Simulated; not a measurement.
# HgAuBi4S8, PBE: a self-consistent calculation at fixed positions

Program: an electronic-structure code (development build), plane waves with its own PAW datasets. The cell is a crystal's, with a point defect. It was generated, and needn't be a real material.

## Input

Lengths are in Å, energies in eV and positions fractional. Keys for the starting density, mixing and convergence are left out.

```yaml
crystal:
  lattice:
    - [-0.047854, 4.046628, -0.117447]
    - [7.015467, -2.106823, 0.194649]
    - [-0.713217, 2.385155, -11.862231]
  atoms:
    - { symbol: Hg, position: [0.960043, 0.989472, 0.007193] }
    - { symbol: Au, position: [0.972989, 0.486319, 0.506057] }
    - { symbol: Bi, position: [0.205593, 0.083251, 0.623396] }
    - { symbol: Bi, position: [0.792649, 0.908212, 0.370352] }
    - { symbol: Bi, position: [0.394204, 0.57297, 0.860147] }
    - { symbol: Bi, position: [0.65852, 0.442012, 0.131534] }
    - { symbol: S, position: [0.682932, 0.279528, 0.93185] }
    - { symbol: S, position: [0.292452, 0.684277, 0.056048] }
    - { symbol: S, position: [0.034684, 0.841865, 0.829701] }
    - { symbol: S, position: [0.047477, 0.194644, 0.170465] }
    - { symbol: S, position: [0.615427, 0.822562, 0.560185] }
    - { symbol: S, position: [0.365526, 0.209209, 0.42127] }
    - { symbol: S, position: [0.841918, 0.3585, 0.68289] }
    - { symbol: S, position: [0.187951, 0.645633, 0.32682] }
kpoints:
  mp_grid: { grid: [5, 3, 2], shift: [0.5, 0.0, 0.5] }
magnetization:
  spin_polarized: false
scf:
  occupations: { method: fermi_dirac }
  lower_state_search: "off"
hamiltonian:
  pseudopotentials: { kind: paw }
  xc: pbe
basis:
  ecutwfc: 420
```

## Result

- Free energy: -83767.1096 eV per cell, -5983.3650 eV per atom (its zero depends on the PAW datasets)
- Energy extrapolated to zero smearing: -83767.0371 eV per cell
- Valence electrons: 147
- k-points at the start of the run: 15
- Spin: not polarised

Electrons near each atom are the smooth valence density's integral over a sphere (radii in Å: Hg 1.40, Au 1.40, Bi 1.40, S 1.32). The spheres may overlap, only waves up to 11 Å⁻¹ are summed, and the values aren't ionic charges.

| Atom | Electrons |
|---|---|
| Hg 1 | 18.74 |
| Au 2 | 17.78 |
| Bi 3 | 12.68 |
| Bi 4 | 12.80 |
| Bi 5 | 12.74 |
| Bi 6 | 12.74 |
| S 7 | 5.25 |
| S 8 | 5.42 |
| S 9 | 5.40 |
| S 10 | 5.39 |
| S 11 | 5.38 |
| S 12 | 5.20 |
| S 13 | 5.33 |
| S 14 | 5.29 |

Long-wave Fourier components of the smooth valence density, as its integral over the cell times exp(-iG·r), in electrons:

| h k l | d, Å | Re | Im |
|---|---|---|---|
| 0 0 1 | 11.773 | 0.47 | -0.13 |
| 0 1 0 | 6.971 | -2.06 | 0.19 |
| 0 1 -1 | 6.211 | 2.51 | 2.61 |
| 0 0 2 | 5.886 | 32.0 | -1.35 |
| 0 1 1 | 5.806 | 4.28 | 1.95 |
| 0 1 -2 | 4.678 | 24.6 | -0.74 |
| 0 1 2 | 4.336 | -14.9 | 0.64 |
| 0 0 3 | 3.924 | -0.51 | -1.48 |
| 1 -1 1 | 3.898 | 20.9 | 0.85 |
| 1 0 1 | 3.831 | 5.96 | 0.85 |
| 1 -1 0 | 3.801 | 14.5 | 1.29 |
| 1 0 0 | 3.789 | 23.0 | 5.48 |
| 1 -1 2 | 3.607 | -18.7 | 3.05 |
| 0 1 -3 | 3.538 | 41.7 | 1.70 |

This state isn't known to be the ground state.
